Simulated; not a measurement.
# O4Te2Ce4, PBE +U: a self-consistent calculation at fixed positions

Program: an electronic-structure code (development build), plane waves with its own PAW datasets. The cell is a known structure type with other elements put in, at an estimated volume. It was generated, and needn't be a real material.

## Input

Lengths are in Å, energies in eV and positions fractional. Keys for the starting density, mixing and convergence are left out.

```yaml
crystal:
  lattice:
    - [0.0, 4.054368, 0.0]
    - [8.108736, 0.0, 0.0]
    - [2.027184, 2.027184, -6.412082]
  atoms:
    - { symbol: O, position: [0.25, 0.375, 0.5] }
    - { symbol: O, position: [0.25, 0.875, 0.5] }
    - { symbol: O, position: [0.75, 0.125, 0.5] }
    - { symbol: O, position: [0.75, 0.625, 0.5] }
    - { symbol: Te, position: [0.0, 0.0, 0.0] }
    - { symbol: Te, position: [0.0, 0.5, 0.0] }
    - { symbol: Ce, position: [0.33933, 0.169665, 0.32134], spin: 1.0 }
    - { symbol: Ce, position: [0.33933, 0.669665, 0.32134], spin: 1.0 }
    - { symbol: Ce, position: [0.66067, 0.330335, 0.67866], spin: 1.0 }
    - { symbol: Ce, position: [0.66067, 0.830335, 0.67866], spin: -1.0 }
kpoints:
  mp_grid: { grid: [5, 3, 3], shift: [0.5, 0.0, 0.5] }
magnetization:
  spin_polarized: true
scf:
  occupations: { method: fermi_dirac }
hamiltonian:
  pseudopotentials: { kind: paw }
  xc: pbe
  hubbard:
    sites: [{ species: Ce, l: f, u_eff: 6.67 }]
    projectors: all-electron-ortho-atomic
basis:
  ecutwfc: 420
```

## Result

- Free energy: -42547.3633 eV per cell, -4254.7363 eV per atom (its zero depends on the PAW datasets)
- Energy extrapolated to zero smearing: -42547.3633 eV per cell
- Valence electrons: 104
- k-points at the start of the run: 23
- Spin: collinear
- Total spin moment of the cell: about 2.0 μB

Electrons near each atom are the smooth valence density's integral over a sphere (radii in Å: O 0.95, Te 1.40, Ce 1.40). The spheres may overlap, only waves up to 11 Å⁻¹ are summed, and the values aren't ionic charges. The spin moments are the program's own, from other spheres that don't overlap.

| Atom | Electrons | Spin moment, μB |
|---|---|---|
| O 1 | 5.75 | -0.01 |
| O 2 | 5.75 | 0.00 |
| O 3 | 5.75 | -0.01 |
| O 4 | 5.75 | 0.00 |
| Te 5 | 14.22 | -0.01 |
| Te 6 | 14.22 | -0.01 |
| Ce 7 | 9.40 | 0.93 |
| Ce 8 | 9.40 | 0.93 |
| Ce 9 | 9.40 | 0.93 |
| Ce 10 | 9.40 | -0.93 |

Long-wave Fourier components of the smooth valence density, as its integral over the cell times exp(-iG·r), in electrons:

| h k l | d, Å | Re | Im |
|---|---|---|---|
| 0 0 1 | 6.412 | -11.0 | 0.00 |
| 0 2 0 | 3.866 | 9.15 | 0.00 |
| 0 2 1 | 3.866 | 9.15 | 0.00 |
| 1 0 0 | 3.866 | 9.16 | 0.00 |
| 1 0 1 | 3.866 | 9.16 | 0.00 |
| 0 0 2 | 3.206 | 26.1 | 0.00 |
| 0 2 2 | 2.942 | 36.4 | -0.01 |
| 0 2 -1 | 2.942 | 36.4 | 0.01 |
| 1 0 2 | 2.942 | 36.4 | 0.01 |
| 1 0 -1 | 2.942 | 36.4 | -0.01 |
| 1 2 1 | 2.867 | 17.4 | 0.00 |
| 1 -2 0 | 2.867 | 17.4 | 0.00 |
| 0 3 1 | 2.688 | 0.01 | 0.02 |
| 1 2 0 | 2.617 | 26.7 | 0.00 |

This state isn't known to be the ground state. An open f shell has many self-consistent states, and a run often ends in a higher one.
